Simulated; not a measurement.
# Mn2O4, r2SCAN +U: a self-consistent calculation at fixed positions

Program: an electronic-structure code (development build), plane waves with its own PAW datasets. The cell is a known structure type with other elements put in, at an estimated volume. It was generated, and needn't be a real material.

## Input

Lengths are in Å, energies in eV and positions fractional. Keys for the starting density, mixing and convergence are left out.

```yaml
crystal:
  lattice:
    - [4.36144951, 0.0, 0.0]
    - [0.0, 4.36144951, 0.0]
    - [0.0, 0.0, 2.86700615]
  atoms:
    - { symbol: Mn, position: [0.0, 0.0, 0.0], spin: 3.0 }
    - { symbol: Mn, position: [0.5, 0.5, 0.5], spin: -3.0 }
    - { symbol: O, position: [0.304, 0.304, 0.0] }
    - { symbol: O, position: [0.696, 0.696, 0.0] }
    - { symbol: O, position: [0.804, 0.196, 0.5] }
    - { symbol: O, position: [0.196, 0.804, 0.5] }
kpoints:
  mp_grid: { grid: [4, 4, 6], shift: [0.5, 0.5, 0.5] }
magnetization:
  spin_polarized: true
scf:
  occupations: { method: fermi_dirac }
hamiltonian:
  pseudopotentials: { kind: paw }
  xc: r2scan
  hubbard:
    projectors: all-electron-ortho-atomic
    sites: [{ species: Mn, l: d, u_eff: 1.51 }]
basis:
  ecutwfc: 500
```

## Result

- Free energy: -10081.9250 eV per cell, -1680.3208 eV per atom (its zero depends on the PAW datasets)
- Energy extrapolated to zero smearing: -10081.9244 eV per cell
- Valence electrons: 54
- k-points at the start of the run: 18
- Spin: collinear
- Total spin moment of the cell: about 0.0 μB

Electrons near each atom are the smooth valence density's integral over a sphere (radii in Å: Mn 1.40, O 0.95). The spheres may overlap, only waves up to 11 Å⁻¹ are summed, and the values aren't ionic charges. The spin moments are the program's own, from other spheres that don't overlap.

| Atom | Electrons | Spin moment, μB |
|---|---|---|
| Mn 1 | 15.99 | 2.49 |
| Mn 2 | 15.99 | -2.49 |
| O 3 | 5.80 | -0.03 |
| O 4 | 5.80 | -0.03 |
| O 5 | 5.80 | 0.03 |
| O 6 | 5.80 | 0.03 |

Long-wave Fourier components of the smooth valence density, as its integral over the cell times exp(-iG·r), in electrons:

| h k l | d, Å | Re | Im |
|---|---|---|---|
| 1 1 0 | 3.084 | 22.5 | 0.00 |
| 1 -1 0 | 3.084 | 22.5 | 0.00 |
| 0 1 1 | 2.396 | 12.4 | 0.00 |
| 0 1 -1 | 2.396 | 12.4 | 0.00 |
| 1 0 1 | 2.396 | 12.4 | 0.00 |
| 1 0 -1 | 2.396 | 12.4 | 0.00 |
| 0 2 0 | 2.181 | 5.65 | 0.00 |
| 2 0 0 | 2.181 | 5.65 | 0.00 |
| 1 1 1 | 2.100 | -11.6 | 0.00 |
| 1 1 -1 | 2.100 | -11.6 | 0.00 |
| 1 -1 1 | 2.100 | 11.6 | 0.00 |
| 1 -1 -1 | 2.100 | 11.6 | 0.00 |
| 1 2 0 | 1.950 | 6.99 | 0.00 |
| 1 -2 0 | 1.950 | -6.99 | 0.00 |

This state isn't known to be the ground state.
